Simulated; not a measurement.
# Y2In2F8O4, r2SCAN: a self-consistent calculation at fixed positions

Program: an electronic-structure code (development build), plane waves with its own PAW datasets. The cell is a known structure type with other elements put in, then strained and with its atoms displaced. It was generated, and needn't be a real material.

## Input

Lengths are in Å, energies in eV and positions fractional. Keys for the starting density, mixing and convergence are left out.

```yaml
crystal:
  lattice:
    - [5.100214, -0.001445, -0.001172]
    - [-2.414633, 6.615164, 0.002681]
    - [-0.611483, -1.70259, 6.979262]
  atoms:
    - { symbol: "Y", position: [0.350332, 0.387792, 0.215282] }
    - { symbol: "Y", position: [0.648755, 0.589955, 0.76873] }
    - { symbol: In, position: [0.017046, 0.832416, 0.342812] }
    - { symbol: In, position: [0.005749, 0.16709, 0.661966] }
    - { symbol: F, position: [0.217624, 0.670538, 0.297622] }
    - { symbol: F, position: [0.791932, 0.334053, 0.70601] }
    - { symbol: F, position: [0.186689, 0.034964, 0.209793] }
    - { symbol: F, position: [0.82482, 0.992925, 0.795263] }
    - { symbol: F, position: [0.742667, 0.66523, 0.114459] }
    - { symbol: F, position: [0.256735, 0.316705, 0.869742] }
    - { symbol: F, position: [0.2113, 0.377431, 0.5154] }
    - { symbol: F, position: [0.754698, 0.622061, 0.44908] }
    - { symbol: O, position: [0.768108, 0.24608, 0.142163] }
    - { symbol: O, position: [0.218666, 0.725132, 0.852688] }
    - { symbol: O, position: [0.211956, 0.004441, 0.603599] }
    - { symbol: O, position: [0.787506, 0.993908, 0.398214] }
kpoints:
  mp_grid: { grid: [4, 3, 3], shift: [0.0, 0.5, 0.0] }
magnetization:
  spin_polarized: false
scf:
  occupations: { method: fermi_dirac }
  lower_state_search: "off"
hamiltonian:
  pseudopotentials: { kind: paw }
  xc: r2scan
basis:
  ecutwfc: 500
```

## Result

- Free energy: -27692.5253 eV per cell, -1730.7828 eV per atom (its zero depends on the PAW datasets)
- Energy extrapolated to zero smearing: -27692.2705 eV per cell
- Valence electrons: 128
- k-points at the start of the run: 19
- Spin: not polarised

Electrons near each atom are the smooth valence density's integral over a sphere (radii in Å: Y 1.40, In 1.40, F 0.96, O 0.95). The spheres may overlap, only waves up to 11 Å⁻¹ are summed, and the values aren't ionic charges.

| Atom | Electrons |
|---|---|
| Y 1 | 8.54 |
| Y 2 | 8.53 |
| In 3 | 13.08 |
| In 4 | 13.60 |
| F 5 | 6.88 |
| F 6 | 6.85 |
| F 7 | 6.82 |
| F 8 | 6.87 |
| F 9 | 6.80 |
| F 10 | 6.89 |
| F 11 | 6.78 |
| F 12 | 6.81 |
| O 13 | 5.27 |
| O 14 | 5.29 |
| O 15 | 5.68 |
| O 16 | 5.58 |

Long-wave Fourier components of the smooth valence density, as its integral over the cell times exp(-iG·r), in electrons:

| h k l | d, Å | Re | Im |
|---|---|---|---|
| 0 0 1 | 6.980 | -15.0 | -0.54 |
| 0 1 0 | 6.426 | -1.11 | -2.37 |
| 0 1 -1 | 5.409 | -23.5 | -0.93 |
| 1 0 0 | 4.726 | 24.7 | -1.51 |
| 1 -1 0 | 4.726 | 29.1 | -0.40 |
| 0 1 1 | 4.253 | 10.1 | -1.05 |
| 1 0 -1 | 4.250 | -5.28 | -0.12 |
| 1 -1 1 | 3.932 | -19.8 | -0.90 |
| 1 -1 -1 | 3.895 | 10.3 | -0.22 |
| 1 0 1 | 3.646 | -20.7 | 2.38 |
| 0 0 2 | 3.490 | -27.1 | 1.94 |
| 0 1 -2 | 3.426 | 19.6 | 2.62 |
| 1 1 0 | 3.276 | 12.2 | -1.77 |
| 1 -2 0 | 3.276 | -21.1 | 2.98 |

This state isn't known to be the ground state.
